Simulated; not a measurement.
# Zn2N12Na2, a composed functional: a self-consistent calculation at fixed positions

Program: an electronic-structure code (development build), plane waves with its own PAW datasets. The cell is a known structure type with other elements put in, then strained and with its atoms displaced. It was generated, and needn't be a real material.

## Input

Lengths are in Å, energies in eV and positions fractional. Keys for the starting density, mixing and convergence are left out.

```yaml
crystal:
  lattice:
    - [6.967524, -0.006681, 0.010136]
    - [-3.489548, 6.018867, 0.009541]
    - [-3.475857, 2.024882, 6.759855]
  atoms:
    - { symbol: Zn, position: [0.003423, 0.990572, 0.018441] }
    - { symbol: Zn, position: [0.50491, 0.495269, 0.501983] }
    - { symbol: "N", position: [0.42323, 0.265523, 0.313163] }
    - { symbol: "N", position: [0.733251, 0.87688, 0.293075] }
    - { symbol: "N", position: [0.140745, 0.564162, 0.300327] }
    - { symbol: "N", position: [0.573952, 0.721948, 0.708161] }
    - { symbol: "N", position: [0.267624, 0.135693, 0.693492] }
    - { symbol: "N", position: [0.854397, 0.445616, 0.687116] }
    - { symbol: "N", position: [0.290193, 0.185061, 0.170049] }
    - { symbol: "N", position: [0.837881, 0.950417, 0.178216] }
    - { symbol: "N", position: [0.071357, 0.701403, 0.171093] }
    - { symbol: "N", position: [0.713208, 0.811244, 0.827142] }
    - { symbol: "N", position: [0.189912, 0.09041, 0.812968] }
    - { symbol: "N", position: [0.918311, 0.290743, 0.824243] }
    - { symbol: Na, position: [0.197072, 0.818191, 0.579318] }
    - { symbol: Na, position: [0.818882, 0.199519, 0.407991] }
kpoints:
  mp_grid: { grid: [3, 3, 3], shift: [0.0, 0.0, 0.0] }
magnetization:
  spin_polarized: false
scf:
  occupations: { method: fermi_dirac }
  lower_state_search: "off"
hamiltonian:
  pseudopotentials: { kind: paw }
  xc: { exchange: rpbe, correlation: lyp }
basis:
  ecutwfc: 420
```

## Result

- Free energy: -14256.7014 eV per cell, -891.0438 eV per atom (its zero depends on the PAW datasets)
- Energy extrapolated to zero smearing: -14256.4653 eV per cell
- Valence electrons: 102
- k-points at the start of the run: 14
- Spin: not polarised

Electrons near each atom are the smooth valence density's integral over a sphere (radii in Å: Zn 1.40, N 1.02, Na 1.40). The spheres may overlap, only waves up to 11 Å⁻¹ are summed, and the values aren't ionic charges.

| Atom | Electrons |
|---|---|
| Zn 1 | 11.93 |
| Zn 2 | 10.96 |
| N 3 | 5.17 |
| N 4 | 5.35 |
| N 5 | 5.43 |
| N 6 | 5.46 |
| N 7 | 5.52 |
| N 8 | 5.19 |
| N 9 | 5.23 |
| N 10 | 5.45 |
| N 11 | 5.49 |
| N 12 | 5.50 |
| N 13 | 5.53 |
| N 14 | 5.20 |
| Na 15 | 8.17 |
| Na 16 | 8.17 |

Long-wave Fourier components of the smooth valence density, as its integral over the cell times exp(-iG·r), in electrons:

| h k l | d, Å | Re | Im |
|---|---|---|---|
| 0 0 1 | 6.760 | -10.7 | -1.61 |
| 1 -1 -1 | 5.784 | 8.54 | 0.82 |
| 1 0 0 | 5.783 | 12.2 | -0.25 |
| 0 1 0 | 5.760 | 11.2 | -1.22 |
| 1 -1 0 | 5.186 | 20.3 | -1.75 |
| 0 1 1 | 5.185 | 18.1 | -0.60 |
| 1 0 -1 | 5.168 | 19.4 | 3.13 |
| 1 0 1 | 3.889 | 20.6 | -2.15 |
| 1 -1 -2 | 3.882 | 22.9 | -0.27 |
| 0 1 -1 | 3.868 | 21.8 | 3.20 |
| 2 -1 -1 | 3.484 | 15.5 | -1.56 |
| 1 -2 -1 | 3.479 | 15.2 | -0.20 |
| 1 1 0 | 3.473 | 16.0 | -0.88 |
| 0 0 2 | 3.380 | -5.03 | -2.37 |

This state isn't known to be the ground state.
